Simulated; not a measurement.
# Zr3S4, a composed functional: a self-consistent calculation at fixed positions

Program: an electronic-structure code (development build), plane waves with its own PAW datasets. The cell is a crystal's, with a point defect. It was generated, and needn't be a real material.

## Input

Lengths are in Å, energies in eV and positions fractional. Keys for the starting density, mixing and convergence are left out.

```yaml
crystal:
  lattice:
    - [-2.666855, 2.692189, 5.227639]
    - [2.544877, -2.556561, 5.098837]
    - [2.601691, 2.620199, 0.003413]
  atoms:
    - { symbol: Zr, position: [0.006994, 0.507241, 0.461122] }
    - { symbol: Zr, position: [0.494573, 0.994478, 0.478346] }
    - { symbol: Zr, position: [0.499551, 0.504492, 0.003411] }
    - { symbol: S, position: [0.223363, 0.252725, 0.00761] }
    - { symbol: S, position: [0.254715, 0.740345, 0.498219] }
    - { symbol: S, position: [0.741552, 0.260791, 0.492694] }
    - { symbol: S, position: [0.749391, 0.750959, 0.002268] }
kpoints:
  mp_grid: { grid: [3, 3, 5], shift: [0.5, 0.0, 0.5] }
magnetization:
  spin_polarized: false
scf:
  occupations: { method: cold, width: 0.0127 }
  lower_state_search: "off"
hamiltonian:
  pseudopotentials: { kind: paw }
  xc: { exchange: { pbe: 0.23, rpbe: 0.77 }, correlation: pbe }
basis:
  ecutwfc: 420
```

## Result

- Free energy: -16196.8030 eV per cell, -2313.8290 eV per atom (its zero depends on the PAW datasets)
- Energy extrapolated to zero smearing: -16196.8030 eV per cell
- Valence electrons: 60
- k-points at the start of the run: 23
- Spin: not polarised

Electrons near each atom are the smooth valence density's integral over a sphere (radii in Å: Zr 1.40, S 1.32). The spheres may overlap, only waves up to 11 Å⁻¹ are summed, and the values aren't ionic charges.

| Atom | Electrons |
|---|---|
| Zr 1 | 10.16 |
| Zr 2 | 10.05 |
| Zr 3 | 10.13 |
| S 4 | 5.56 |
| S 5 | 5.57 |
| S 6 | 5.48 |
| S 7 | 5.59 |

Long-wave Fourier components of the smooth valence density, as its integral over the cell times exp(-iG·r), in electrons:

| h k l | d, Å | Re | Im |
|---|---|---|---|
| 1 0 0 | 6.113 | -9.37 | -0.72 |
| 0 1 0 | 5.913 | -10.3 | 1.05 |
| 1 1 0 | 5.161 | -8.87 | -0.65 |
| 1 -1 0 | 3.697 | -7.24 | 0.84 |
| 0 0 1 | 3.692 | -6.98 | -3.40 |
| 1 0 1 | 3.170 | -5.52 | -0.02 |
| 2 1 0 | 3.162 | -7.23 | 1.53 |
| 1 0 -1 | 3.151 | -5.28 | 1.06 |
| 0 1 -1 | 3.139 | -5.89 | -1.15 |
| 0 1 1 | 3.125 | -6.04 | 0.52 |
| 1 2 0 | 3.078 | -6.90 | -1.17 |
| 2 0 0 | 3.056 | 7.31 | -1.18 |
| 1 1 1 | 3.005 | 6.89 | 1.47 |
| 1 1 -1 | 3.001 | 6.79 | -2.87 |

This state isn't known to be the ground state.
